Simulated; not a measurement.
# SeB6, PBE: a self-consistent calculation at fixed positions

Program: an electronic-structure code (development build), plane waves with its own PAW datasets. The cell is a known structure type with other elements put in, at an estimated volume. It was generated, and needn't be a real material.

## Input

Lengths are in Å, energies in eV and positions fractional. Keys for the starting density, mixing and convergence are left out.

```yaml
crystal:
  lattice:
    - [3.983452, 0.0, 0.0]
    - [0.0, 3.983452, 0.0]
    - [0.0, 0.0, 3.983452]
  atoms:
    - { symbol: Se, position: [0.0, 0.0, 0.0] }
    - { symbol: B, position: [0.5, 0.5, 0.207] }
    - { symbol: B, position: [0.5, 0.5, 0.793] }
    - { symbol: B, position: [0.207, 0.5, 0.5] }
    - { symbol: B, position: [0.793, 0.5, 0.5] }
    - { symbol: B, position: [0.5, 0.207, 0.5] }
    - { symbol: B, position: [0.5, 0.793, 0.5] }
kpoints:
  mp_grid: { grid: [5, 5, 5], shift: [0.0, 0.0, 0.0] }
magnetization:
  spin_polarized: false
scf:
  occupations: { method: methfessel_paxton, width: 0.0465 }
  lower_state_search: "off"
hamiltonian:
  pseudopotentials: { kind: paw }
  xc: pbe
basis:
  ecutwfc: 420
```

## Result

- Free energy: -6399.0245 eV per cell, -914.1464 eV per atom (its zero depends on the PAW datasets)
- Energy extrapolated to zero smearing: -6399.0244 eV per cell
- Valence electrons: 34
- k-points at the start of the run: 10
- Spin: not polarised

Electrons near each atom are the smooth valence density's integral over a sphere (radii in Å: Se 1.40, B 1.15). The spheres may overlap, only waves up to 11 Å⁻¹ are summed, and the values aren't ionic charges.

| Atom | Electrons |
|---|---|
| Se 1 | 14.51 |
| B 2 | 3.90 |
| B 3 | 3.90 |
| B 4 | 3.90 |
| B 5 | 3.90 |
| B 6 | 3.90 |
| B 7 | 3.90 |

Long-wave Fourier components of the smooth valence density, as its integral over the cell times exp(-iG·r), in electrons:

| h k l | d, Å | Re | Im |
|---|---|---|---|
| 0 0 1 | 3.983 | 5.63 | 0.00 |
| 0 1 0 | 3.983 | 5.63 | 0.00 |
| 1 0 0 | 3.983 | 5.63 | 0.00 |
| 0 1 1 | 2.817 | 11.6 | 0.00 |
| 0 1 -1 | 2.817 | 11.6 | 0.00 |
| 1 0 1 | 2.817 | 11.6 | 0.00 |
| 1 0 -1 | 2.817 | 11.6 | 0.00 |
| 1 1 0 | 2.817 | 11.6 | 0.00 |
| 1 -1 0 | 2.817 | 11.6 | 0.00 |
| 1 1 1 | 2.300 | 10.2 | 0.00 |
| 1 1 -1 | 2.300 | 10.2 | 0.00 |
| 1 -1 1 | 2.300 | 10.2 | 0.00 |
| 1 -1 -1 | 2.300 | 10.2 | 0.00 |
| 0 0 2 | 1.992 | 9.20 | 0.00 |

This state isn't known to be the ground state.
